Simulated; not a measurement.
# Cs2AgAuCl6, PBE: a self-consistent calculation at fixed positions

Program: an electronic-structure code (development build), plane waves with its own PAW datasets. The cell is disordered. It was generated, and needn't be a real material.

## Input

Lengths are in Å, energies in eV and positions fractional. Keys for the starting density, mixing and convergence are left out.

```yaml
crystal:
  lattice:
    - [6.233538, -1.16794, 1.16073]
    - [0.364529, 5.751169, 1.087401]
    - [-0.283624, 0.458034, 8.844685]
  atoms:
    - { symbol: Cs, position: [0.882663, 0.754484, 0.304922] }
    - { symbol: Cs, position: [0.33689, 0.380591, 0.077825] }
    - { symbol: Ag, position: [0.874198, 0.35594, 0.856885] }
    - { symbol: Au, position: [0.497754, 0.615574, 0.659622] }
    - { symbol: Cl, position: [0.097911, 0.192158, 0.471605] }
    - { symbol: Cl, position: [0.723238, 0.865796, 0.936533] }
    - { symbol: Cl, position: [0.438473, 0.008187, 0.415538] }
    - { symbol: Cl, position: [0.126692, 0.936892, 0.914525] }
    - { symbol: Cl, position: [0.365312, 0.153835, 0.661703] }
    - { symbol: Cl, position: [0.739811, 0.039059, 0.642579] }
kpoints:
  mp_grid: { grid: [3, 3, 2], shift: [0.5, 0.5, 0.0] }
magnetization:
  spin_polarized: false
scf:
  occupations: { method: fermi_dirac }
  lower_state_search: "off"
hamiltonian:
  pseudopotentials: { kind: paw }
  xc: pbe
basis:
  ecutwfc: 420
```

## Result

- Free energy: -38559.2370 eV per cell, -3855.9237 eV per atom (its zero depends on the PAW datasets)
- Energy extrapolated to zero smearing: -38559.1159 eV per cell
- Valence electrons: 98
- k-points at the start of the run: 10
- Spin: not polarised

Electrons near each atom are the smooth valence density's integral over a sphere (radii in Å: Cs 1.40, Ag 1.40, Au 1.40, Cl 1.28). The spheres may overlap, only waves up to 11 Å⁻¹ are summed, and the values aren't ionic charges.

| Atom | Electrons |
|---|---|
| Cs 1 | 6.69 |
| Cs 2 | 6.69 |
| Ag 3 | 17.73 |
| Au 4 | 17.57 |
| Cl 5 | 6.14 |
| Cl 6 | 6.16 |
| Cl 7 | 6.18 |
| Cl 8 | 6.14 |
| Cl 9 | 6.09 |
| Cl 10 | 6.09 |

Long-wave Fourier components of the smooth valence density, as the integral over the cell of the density times exp(-iG·r), in electrons:

| h k l | d, Å | Re | Im |
|---|---|---|---|
| 0 0 1 | 8.499 | -2.14 | 30.2 |
| 1 0 0 | 6.337 | -5.25 | 8.08 |
| 0 1 0 | 5.660 | -0.87 | -5.38 |
| 1 0 1 | 5.534 | 6.06 | -0.47 |
| 0 1 1 | 5.367 | -1.72 | -13.2 |
| 1 0 -1 | 4.722 | 25.5 | 13.5 |
| 1 -1 0 | 4.501 | 8.91 | 9.48 |
| 0 0 2 | 4.249 | -0.84 | 5.58 |
| 0 1 -1 | 4.248 | -11.8 | 3.86 |
| 1 -1 -1 | 4.119 | 4.02 | 0.82 |
| 1 1 1 | 4.073 | 21.9 | 16.2 |
| 1 1 0 | 3.988 | -0.46 | -16.3 |
| 0 1 2 | 3.895 | 18.0 | 2.15 |
| 1 -1 1 | 3.850 | -18.5 | -7.73 |

This state isn't known to be the ground state.
